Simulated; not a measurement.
# Sb4Rh7, PBEsol: a self-consistent calculation at fixed positions

Program: an electronic-structure code (development build), plane waves with its own PAW datasets. The cell is a crystal's, with a point defect. It was generated, and needn't be a real material.

## Input

Lengths are in Å, energies in eV and positions fractional. Keys for the starting density, mixing and convergence are left out.

```yaml
crystal:
  lattice:
    - [5.781272, 0.041589, 0.078704]
    - [0.030314, 4.368777, -0.195463]
    - [0.109068, -0.371618, 7.803273]
  atoms:
    - { symbol: Sb, position: [0.278428, 0.209152, 0.123379] }
    - { symbol: Sb, position: [0.1961, 0.79899, 0.634012] }
    - { symbol: Sb, position: [0.813114, 0.274065, 0.407688] }
    - { symbol: Sb, position: [0.714984, 0.725262, 0.906436] }
    - { symbol: Rh, position: [0.962336, 0.241658, 0.6831] }
    - { symbol: Rh, position: [0.567843, 0.729974, 0.184386] }
    - { symbol: Rh, position: [0.047967, 0.799034, 0.315238] }
    - { symbol: Rh, position: [0.825806, 0.220209, 0.063329] }
    - { symbol: Rh, position: [0.634524, 0.787307, 0.567033] }
    - { symbol: Rh, position: [0.346968, 0.220084, 0.43625] }
    - { symbol: Rh, position: [0.166722, 0.731086, 0.924614] }
kpoints:
  mp_grid: { grid: [3, 4, 3], shift: [0.5, 0.5, 0.5] }
magnetization:
  spin_polarized: false
scf:
  occupations: { method: fermi_dirac }
  lower_state_search: "off"
hamiltonian:
  pseudopotentials: { kind: paw }
  xc: pbesol
basis:
  ecutwfc: 420
```

## Result

- Free energy: -70004.1700 eV per cell, -6364.0155 eV per atom (its zero depends on the PAW datasets)
- Energy extrapolated to zero smearing: -70004.0594 eV per cell
- Valence electrons: 179
- k-points at the start of the run: 18
- Spin: not polarised

Electrons near each atom are the smooth valence density's integral over a sphere (radii in Å: Sb 1.40, Rh 1.40). The spheres may overlap, only waves up to 11 Å⁻¹ are summed, and the values aren't ionic charges.

| Atom | Electrons |
|---|---|
| Sb 1 | 13.28 |
| Sb 2 | 13.63 |
| Sb 3 | 13.49 |
| Sb 4 | 13.47 |
| Rh 5 | 16.53 |
| Rh 6 | 16.38 |
| Rh 7 | 16.34 |
| Rh 8 | 16.39 |
| Rh 9 | 16.29 |
| Rh 10 | 16.37 |
| Rh 11 | 16.46 |

Long-wave Fourier components of the smooth valence density, as its integral over the cell times exp(-iG·r), in electrons:

| h k l | d, Å | Re | Im |
|---|---|---|---|
| 0 0 1 | 7.777 | -6.16 | -12.4 |
| 1 0 0 | 5.779 | 15.1 | 4.13 |
| 1 0 1 | 4.703 | 1.88 | 16.2 |
| 1 0 -1 | 4.576 | 2.10 | -8.24 |
| 0 1 0 | 4.354 | 12.6 | 12.6 |
| 0 1 -1 | 3.958 | 5.77 | 11.3 |
| 0 0 2 | 3.888 | 15.2 | -10.3 |
| 0 1 1 | 3.658 | -18.5 | 6.29 |
| 1 1 0 | 3.505 | 5.69 | -19.4 |
| 1 -1 0 | 3.451 | 0.38 | 6.73 |
| 1 0 2 | 3.270 | -8.18 | 15.0 |
| 1 1 -1 | 3.266 | -2.02 | -3.72 |
| 1 -1 1 | 3.266 | -12.8 | -5.74 |
| 1 0 -2 | 3.184 | -11.8 | -3.45 |

This state isn't known to be the ground state.
